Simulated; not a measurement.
# Cu2Li2Ge4, PBE +U with spin-orbit coupling: a self-consistent calculation at fixed positions

Program: an electronic-structure code (development build), plane waves with its own PAW datasets. The cell is a known structure type with other elements put in, then strained and with its atoms displaced. It was generated, and needn't be a real material.

## Input

Lengths are in Å, energies in eV and positions fractional. Keys for the starting density, mixing and convergence are left out.

```yaml
crystal:
  lattice:
    - [3.876444, 0.010448, 0.031447]
    - [1.925662, -4.677414, 0.105747]
    - [-0.052734, 0.125578, -6.375226]
  atoms:
    - { symbol: Cu, position: [0.761919, 0.432006, 0.751205], spin: 1, spin_axis: [-0.00827, 0.01969, -0.99977] }
    - { symbol: Cu, position: [0.226921, 0.591037, 0.27357], spin: 1, spin_axis: [-0.00827, 0.01969, -0.99977] }
    - { symbol: Li, position: [0.036859, 0.838482, 0.735939] }
    - { symbol: Li, position: [0.017971, 0.065853, 0.240128] }
    - { symbol: Ge, position: [0.381394, 0.252331, 0.936312] }
    - { symbol: Ge, position: [0.691972, 0.689767, 0.458045] }
    - { symbol: Ge, position: [0.641638, 0.745434, 0.040326] }
    - { symbol: Ge, position: [0.331194, 0.312489, 0.550589] }
kpoints:
  mp_grid: { grid: [5, 4, 3], shift: [0.5, 0.5, 0.5] }
magnetization:
  noncollinear: true
  spin_orbit: true
scf:
  occupations: { method: fermi_dirac }
hamiltonian:
  pseudopotentials: { kind: paw_fr }
  xc: pbe
  hubbard:
    projectors: all-electron-ortho-atomic
    sites: [{ species: Cu, l: d, u_eff: 2.16 }]
basis:
  ecutwfc: 420
```

## Result

- Free energy: -30839.4476 eV per cell, -3854.9310 eV per atom (its zero depends on the PAW datasets)
- Energy extrapolated to zero smearing: -30839.4162 eV per cell
- Valence electrons: 100
- k-points at the start of the run: 60
- Spin: spinor wavefunctions, with every site's spin moment under 0.01 μB

Electrons near each atom are the smooth valence density's integral over a sphere (radii in Å: Cu 1.40, Li 1.40, Ge 1.40). The spheres may overlap, only waves up to 11 Å⁻¹ are summed, and the values aren't ionic charges.

| Atom | Electrons |
|---|---|
| Cu 1 | 19.21 |
| Cu 2 | 19.14 |
| Li 3 | 2.90 |
| Li 4 | 2.87 |
| Ge 5 | 13.13 |
| Ge 6 | 13.31 |
| Ge 7 | 13.14 |
| Ge 8 | 13.29 |

Eigenvalues of the Hubbard occupation matrices (spin and orbital together):

- Cu 1 3d: 0.95 0.95 0.97 0.97 0.97 0.97 0.98 0.98 0.99 0.99
- Cu 2 3d: 0.96 0.96 0.96 0.96 0.98 0.98 0.98 0.98 0.99 0.99

Long-wave Fourier components of the smooth valence density, as its integral over the cell times exp(-iG·r), in electrons:

| h k l | d, Å | Re | Im |
|---|---|---|---|
| 0 0 1 | 6.371 | -2.88 | 2.61 |
| 0 1 0 | 4.680 | -35.5 | 3.29 |
| 0 1 -1 | 3.844 | -16.1 | 1.08 |
| 0 1 1 | 3.703 | 34.2 | -3.54 |
| 1 0 0 | 3.588 | -16.0 | 1.11 |
| 1 1 0 | 3.574 | -14.4 | 2.13 |
| 0 0 2 | 3.186 | -0.63 | 5.44 |
| 1 1 -1 | 3.158 | -17.8 | -0.69 |
| 1 0 -1 | 3.127 | 14.5 | 5.77 |
| 1 0 1 | 3.126 | -24.6 | -0.07 |
| 1 1 1 | 3.078 | 15.0 | -4.61 |
| 0 1 -2 | 2.682 | 15.4 | 3.48 |
| 0 1 2 | 2.587 | 14.7 | -3.57 |
| 1 -1 0 | 2.437 | 16.7 | -4.84 |

This state isn't known to be the ground state.
